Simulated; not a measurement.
# Ru2Br6, r2SCAN: a self-consistent calculation at fixed positions

Program: an electronic-structure code (development build), plane waves with its own PAW datasets. The cell matches entry 4000458 of the Crystallography Open Database, at 0.997 times its volume per atom.

## Input

Lengths are in Å, energies in eV and positions fractional. Keys for the starting density, mixing and convergence are left out.

```yaml
crystal:
  lattice:
    - [6.491916, 0.0, 0.0]
    - [-3.245958, 5.622168, 0.0]
    - [0.0, 0.0, 5.864781]
  atoms:
    - { symbol: Ru, position: [0.0, 0.0, 0.0] }
    - { symbol: Ru, position: [0.0, 0.0, 0.5] }
    - { symbol: Br, position: [0.3115, 0.3115, 0.25] }
    - { symbol: Br, position: [0.0, 0.3115, 0.75] }
    - { symbol: Br, position: [0.6885, 0.0, 0.25] }
    - { symbol: Br, position: [0.6885, 0.6885, 0.75] }
    - { symbol: Br, position: [0.0, 0.6885, 0.25] }
    - { symbol: Br, position: [0.3115, 0.0, 0.75] }
kpoints:
  mp_grid: { grid: [3, 3, 3], shift: [0.0, 0.0, 0.0] }
magnetization:
  spin_polarized: false
scf:
  occupations: { method: fermi_dirac }
  lower_state_search: "off"
hamiltonian:
  pseudopotentials: { kind: paw }
  xc: r2scan
basis:
  ecutwfc: 500
```

## Result

- Free energy: -28541.9962 eV per cell, -3567.7495 eV per atom (its zero depends on the PAW datasets)
- Energy extrapolated to zero smearing: -28541.8956 eV per cell
- Valence electrons: 74
- k-points at the start of the run: 6
- Spin: not polarised

Electrons near each atom are the smooth valence density's integral over a sphere (radii in Å: Ru 1.40, Br 1.40). The spheres may overlap, only waves up to 11 Å⁻¹ are summed, and the values aren't ionic charges.

| Atom | Electrons |
|---|---|
| Ru 1 | 15.15 |
| Ru 2 | 15.15 |
| Br 3 | 6.14 |
| Br 4 | 6.14 |
| Br 5 | 6.14 |
| Br 6 | 6.14 |
| Br 7 | 6.14 |
| Br 8 | 6.14 |

Long-wave Fourier components of the smooth valence density, as the integral over the cell of the density times exp(-iG·r), in electrons:

| h k l | d, Å | Re | Im |
|---|---|---|---|
| 0 1 0 | 5.622 | 29.8 | 0.00 |
| 1 0 0 | 5.622 | 29.8 | 0.00 |
| 1 -1 0 | 5.622 | 29.8 | 0.00 |
| 1 1 0 | 3.246 | 11.1 | 0.00 |
| 1 -2 0 | 3.246 | 11.1 | 0.00 |
| 2 -1 0 | 3.246 | 11.1 | 0.00 |
| 0 0 2 | 2.932 | 2.36 | 0.00 |
| 1 1 1 | 2.840 | 12.8 | 0.00 |
| 1 1 -1 | 2.840 | -12.8 | 0.00 |
| 1 -2 1 | 2.840 | 12.8 | 0.00 |
| 1 -2 -1 | 2.840 | -12.8 | 0.00 |
| 2 -1 1 | 2.840 | -12.8 | 0.00 |
| 2 -1 -1 | 2.840 | 12.8 | 0.00 |
| 0 2 0 | 2.811 | 15.4 | 0.00 |

This state isn't known to be the ground state.
